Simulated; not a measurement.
# Mn3Tl3As3, PBE: a self-consistent calculation at fixed positions

Program: an electronic-structure code (development build), plane waves with its own PAW datasets. The cell is a known structure type with other elements put in, at an estimated volume. It was generated, and needn't be a real material.

## Input

Lengths are in Å, energies in eV and positions fractional. Keys for the starting density, mixing and convergence are left out.

```yaml
crystal:
  lattice:
    - [7.195557, 0.0, 0.0]
    - [-3.597779, 6.231537, 0.0]
    - [0.0, 0.0, 3.991212]
  atoms:
    - { symbol: Mn, position: [0.594, 0.0, 0.5] }
    - { symbol: Mn, position: [0.406, 0.406, 0.5] }
    - { symbol: Mn, position: [0.0, 0.594, 0.5] }
    - { symbol: Tl, position: [0.257, 0.0, 0.0] }
    - { symbol: Tl, position: [0.743, 0.743, 0.0] }
    - { symbol: Tl, position: [0.0, 0.257, 0.0] }
    - { symbol: As, position: [0.0, 0.0, 0.5] }
    - { symbol: As, position: [0.3333, 0.6667, 0.0] }
    - { symbol: As, position: [0.6667, 0.3333, 0.0] }
kpoints:
  mp_grid: { grid: [3, 3, 5], shift: [0.0, 0.0, 0.5] }
magnetization:
  spin_polarized: false
scf:
  occupations: { method: fermi_dirac }
  lower_state_search: "off"
hamiltonian:
  pseudopotentials: { kind: paw }
  xc: pbe
basis:
  ecutwfc: 420
```

## Result

- Free energy: -60586.1869 eV per cell, -6731.7985 eV per atom (its zero depends on the PAW datasets)
- Energy extrapolated to zero smearing: -60585.8081 eV per cell
- Valence electrons: 129
- k-points at the start of the run: 12
- Spin: not polarised

Electrons near each atom are the smooth valence density's integral over a sphere (radii in Å: Mn 1.40, Tl 1.40, As 1.40). The spheres may overlap, only waves up to 11 Å⁻¹ are summed, and the values aren't ionic charges.

| Atom | Electrons |
|---|---|
| Mn 1 | 13.97 |
| Mn 2 | 13.97 |
| Mn 3 | 13.97 |
| Tl 4 | 11.47 |
| Tl 5 | 11.47 |
| Tl 6 | 11.47 |
| As 7 | 14.19 |
| As 8 | 13.97 |
| As 9 | 13.97 |

Long-wave Fourier components of the smooth valence density, as its integral over the cell times exp(-iG·r), in electrons:

| h k l | d, Å | Re | Im |
|---|---|---|---|
| 0 1 0 | 6.231 | 1.01 | 0.00 |
| 1 0 0 | 6.231 | 1.01 | 0.00 |
| 1 -1 0 | 6.231 | 1.00 | 0.00 |
| 0 0 1 | 3.991 | 2.26 | 0.00 |
| 1 1 0 | 3.598 | 9.89 | 6.28 |
| 1 -2 0 | 3.598 | 9.89 | 6.28 |
| 2 -1 0 | 3.598 | 9.89 | -6.28 |
| 0 1 1 | 3.361 | -7.13 | 0.00 |
| 0 1 -1 | 3.361 | -7.13 | 0.00 |
| 1 0 1 | 3.361 | -7.13 | 0.00 |
| 1 0 -1 | 3.361 | -7.13 | 0.00 |
| 1 -1 1 | 3.361 | -7.14 | 0.00 |
| 1 -1 -1 | 3.361 | -7.14 | 0.00 |
| 0 2 0 | 3.116 | 11.5 | 0.00 |

This state isn't known to be the ground state.
